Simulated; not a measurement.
# CuZr2Sb3, r2SCAN: a self-consistent calculation at fixed positions

Program: an electronic-structure code (development build), plane waves with its own PAW datasets. The cell is a slab in vacuum. It was generated, and needn't be a real material.

## Input

Lengths are in Å, energies in eV and positions fractional. Keys for the starting density, mixing and convergence are left out.

```yaml
crystal:
  lattice:
    - [3.822991, 0.0, 0.0]
    - [0.035431, -3.988355, 0.0]
    - [0.0, 0.0, 18.310655]
  atoms:
    - { symbol: Cu, position: [0.052992, 0.022077, 0.403855] }
    - { symbol: Zr, position: [0.540519, 0.012457, 0.280769] }
    - { symbol: Zr, position: [0.951749, 0.515125, 0.067542] }
    - { symbol: Sb, position: [0.508752, 0.508974, 0.407211] }
    - { symbol: Sb, position: [0.548424, 0.995123, 0.111935] }
    - { symbol: Sb, position: [0.044613, 0.487687, 0.238675] }
kpoints:
  mp_grid: { grid: [5, 5, 1], shift: [0.5, 0.0, 0.0] }
magnetization:
  spin_polarized: false
scf:
  occupations: { method: fermi_dirac }
  lower_state_search: "off"
hamiltonian:
  pseudopotentials: { kind: paw }
  xc: r2scan
basis:
  ecutwfc: 500
```

## Result

- Free energy: -34518.7571 eV per cell, -5753.1262 eV per atom (its zero depends on the PAW datasets)
- Energy extrapolated to zero smearing: -34518.7035 eV per cell
- Valence electrons: 88
- k-points at the start of the run: 13
- Spin: not polarised

Electrons near each atom are the smooth valence density's integral over a sphere (radii in Å: Cu 1.40, Zr 1.40, Sb 1.40). The spheres may overlap, only waves up to 11 Å⁻¹ are summed, and the values aren't ionic charges.

| Atom | Electrons |
|---|---|
| Cu 1 | 18.41 |
| Zr 2 | 10.04 |
| Zr 3 | 10.03 |
| Sb 4 | 13.13 |
| Sb 5 | 13.40 |
| Sb 6 | 13.33 |

Long-wave Fourier components of the smooth valence density, as its integral over the cell times exp(-iG·r), in electrons:

| h k l | d, Å | Re | Im |
|---|---|---|---|
| 0 0 1 | 18.311 | -7.14 | -59.4 |
| 0 0 2 | 9.155 | -2.52 | 10.1 |
| 0 0 3 | 6.104 | 5.29 | -29.5 |
| 0 0 4 | 4.578 | -15.6 | 4.49 |
| 0 1 0 | 3.988 | 5.30 | -2.01 |
| 0 1 1 | 3.897 | -6.76 | -1.40 |
| 0 1 -1 | 3.897 | -3.09 | 5.99 |
| 1 0 0 | 3.823 | 4.31 | -0.25 |
| 1 0 1 | 3.742 | -3.64 | 5.40 |
| 1 0 -1 | 3.742 | -2.13 | 9.94 |
| 0 0 5 | 3.662 | 9.66 | -20.3 |
| 0 1 2 | 3.656 | 4.54 | 5.85 |
| 0 1 -2 | 3.656 | -0.34 | -3.28 |
| 1 0 2 | 3.528 | 8.32 | 6.48 |

This state isn't known to be the ground state.
